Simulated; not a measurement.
# Lu4In4Pd4, r2SCAN: a self-consistent calculation at fixed positions

Program: an electronic-structure code (development build), plane waves with its own PAW datasets. The cell is a known structure type with other elements put in, at an estimated volume. It was generated, and needn't be a real material.

## Input

Lengths are in Å, energies in eV and positions fractional. Keys for the starting density, mixing and convergence are left out.

```yaml
crystal:
  lattice:
    - [7.04558041, 0.0, 0.0]
    - [0.0, 4.21652923, 0.0]
    - [0.0, 0.0, 8.65719352]
  atoms:
    - { symbol: Lu, position: [0.03837, 0.25, 0.82488] }
    - { symbol: Lu, position: [0.46163, 0.75, 0.32488] }
    - { symbol: Lu, position: [0.53837, 0.25, 0.67512] }
    - { symbol: Lu, position: [0.96163, 0.75, 0.17512] }
    - { symbol: In, position: [0.14215, 0.25, 0.44103] }
    - { symbol: In, position: [0.35785, 0.75, 0.94103] }
    - { symbol: In, position: [0.64215, 0.25, 0.05897] }
    - { symbol: In, position: [0.85785, 0.75, 0.55897] }
    - { symbol: Pd, position: [0.74589, 0.25, 0.36541] }
    - { symbol: Pd, position: [0.75411, 0.75, 0.86541] }
    - { symbol: Pd, position: [0.24589, 0.25, 0.13459] }
    - { symbol: Pd, position: [0.25411, 0.75, 0.63459] }
kpoints:
  mp_grid: { grid: [3, 4, 2], shift: [0.5, 0.0, 0.5] }
magnetization:
  spin_polarized: false
scf:
  occupations: { method: fermi_dirac }
  lower_state_search: "off"
hamiltonian:
  pseudopotentials: { kind: paw }
  xc: r2scan
basis:
  ecutwfc: 500
```

## Result

- Free energy: -109374.9266 eV per cell, -9114.5772 eV per atom (its zero depends on the PAW datasets)
- Energy extrapolated to zero smearing: -109374.7992 eV per cell
- Valence electrons: 224
- k-points at the start of the run: 6
- Spin: not polarised

Electrons near each atom are the smooth valence density's integral over a sphere (radii in Å: Lu 1.40, In 1.40, Pd 1.40). The spheres may overlap, only waves up to 11 Å⁻¹ are summed, and the values aren't ionic charges.

| Atom | Electrons |
|---|---|
| Lu 1 | 22.77 |
| Lu 2 | 22.77 |
| Lu 3 | 22.77 |
| Lu 4 | 22.77 |
| In 5 | 11.60 |
| In 6 | 11.60 |
| In 7 | 11.60 |
| In 8 | 11.60 |
| Pd 9 | 17.42 |
| Pd 10 | 17.42 |
| Pd 11 | 17.42 |
| Pd 12 | 17.42 |

Long-wave Fourier components of the smooth valence density, as the integral over the cell of the density times exp(-iG·r), in electrons:

| h k l | d, Å | Re | Im |
|---|---|---|---|
| 1 0 1 | 5.465 | 14.3 | 0.00 |
| 1 0 -1 | 5.465 | 14.3 | 0.00 |
| 0 0 2 | 4.329 | -26.0 | 0.00 |
| 0 1 1 | 3.791 | 14.7 | 0.00 |
| 0 1 -1 | 3.791 | -14.7 | 0.00 |
| 1 0 2 | 3.688 | -20.0 | 0.00 |
| 1 0 -2 | 3.688 | 20.0 | 0.00 |
| 2 0 0 | 3.523 | 6.27 | 0.00 |
| 1 1 1 | 3.338 | -17.2 | 0.00 |
| 1 1 -1 | 3.338 | -17.2 | 0.00 |
| 1 -1 1 | 3.338 | 17.2 | 0.00 |
| 1 -1 -1 | 3.338 | 17.2 | 0.00 |
| 2 0 1 | 3.263 | 16.2 | 0.00 |
| 2 0 -1 | 3.263 | -16.2 | 0.00 |

This state isn't known to be the ground state.
